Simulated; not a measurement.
# Se8Hg2Sn2Ag4, a composed functional: a self-consistent calculation at fixed positions

Program: an electronic-structure code (development build), plane waves with its own PAW datasets. The cell is a slab in vacuum. It was generated, and needn't be a real material.

## Input

Lengths are in Å, energies in eV and positions fractional. Keys for the starting density, mixing and convergence are left out.

```yaml
crystal:
  lattice:
    - [6.755926, 0.0, 0.0]
    - [-0.175582, -7.344244, 0.0]
    - [0.0, 0.0, 18.228222]
  atoms:
    - { symbol: Se, position: [0.147108, 0.630026, 0.042656] }
    - { symbol: Se, position: [0.722635, 0.374922, 0.279157] }
    - { symbol: Hg, position: [0.529561, 0.618215, 0.059112] }
    - { symbol: Hg, position: [0.060214, 0.384768, 0.270396] }
    - { symbol: Se, position: [0.104571, 0.176651, 0.187208] }
    - { symbol: Se, position: [0.636208, 0.811672, 0.154904] }
    - { symbol: Se, position: [0.182135, 0.183476, 0.395391] }
    - { symbol: Se, position: [0.669738, 0.828967, 0.3875] }
    - { symbol: Sn, position: [0.048405, 0.341395, 0.052843] }
    - { symbol: Sn, position: [0.564464, 0.693512, 0.2775] }
    - { symbol: Ag, position: [0.530967, 0.167721, 0.163543] }
    - { symbol: Ag, position: [0.050222, 0.843776, 0.152024] }
    - { symbol: Ag, position: [0.551948, 0.168665, 0.378391] }
    - { symbol: Ag, position: [0.078465, 0.852657, 0.384137] }
    - { symbol: Se, position: [0.68738, 0.318477, 0.048231] }
    - { symbol: Se, position: [0.196744, 0.689872, 0.280847] }
kpoints:
  mp_grid: { grid: [3, 3, 1], shift: [0.5, 0.5, 0.0] }
magnetization:
  spin_polarized: false
scf:
  occupations: { method: fermi_dirac, width: 0.0206 }
  lower_state_search: "off"
hamiltonian:
  pseudopotentials: { kind: paw }
  xc:
    exchange: { pbe: { weight: 1.0, kappa: 0.516, mu: 0.167 } }
    correlation: pbesol
basis:
  ecutwfc: 420
```

## Result

- Free energy: -113193.9882 eV per cell, -7074.6243 eV per atom (its zero depends on the PAW datasets)
- Energy extrapolated to zero smearing: -113193.9827 eV per cell
- Valence electrons: 272
- k-points at the start of the run: 5
- Spin: not polarised

Electrons near each atom are the smooth valence density's integral over a sphere (radii in Å: Se 1.40, Hg 1.40, Sn 1.40, Ag 1.40). The spheres may overlap, only waves up to 11 Å⁻¹ are summed, and the values aren't ionic charges.

| Atom | Electrons |
|---|---|
| Se 1 | 15.27 |
| Se 2 | 15.24 |
| Hg 3 | 18.74 |
| Hg 4 | 19.11 |
| Se 5 | 15.34 |
| Se 6 | 15.24 |
| Se 7 | 14.91 |
| Se 8 | 15.07 |
| Sn 9 | 12.49 |
| Sn 10 | 12.50 |
| Ag 11 | 17.93 |
| Ag 12 | 18.00 |
| Ag 13 | 18.02 |
| Ag 14 | 18.09 |
| Se 15 | 15.14 |
| Se 16 | 15.30 |

Long-wave Fourier components of the smooth valence density, as its integral over the cell times exp(-iG·r), in electrons:

| h k l | d, Å | Re | Im |
|---|---|---|---|
| 0 0 1 | 18.228 | 34.2 | -189 |
| 0 0 2 | 9.114 | -30.7 | -8.98 |
| 0 1 0 | 7.344 | -7.56 | -0.07 |
| 0 1 1 | 6.812 | -37.7 | 0.16 |
| 0 1 -1 | 6.812 | -36.5 | 4.88 |
| 1 0 0 | 6.754 | 4.28 | -2.85 |
| 1 0 1 | 6.333 | -4.44 | 0.33 |
| 1 0 -1 | 6.333 | 0.25 | 11.0 |
| 0 0 3 | 6.076 | 34.3 | -52.2 |
| 0 1 2 | 5.719 | -3.87 | 18.5 |
| 0 1 -2 | 5.719 | -9.06 | -12.5 |
| 1 0 2 | 5.426 | -2.72 | 4.77 |
| 1 0 -2 | 5.426 | -15.3 | -0.38 |
| 1 -1 0 | 5.032 | -9.42 | -1.84 |

This state isn't known to be the ground state.
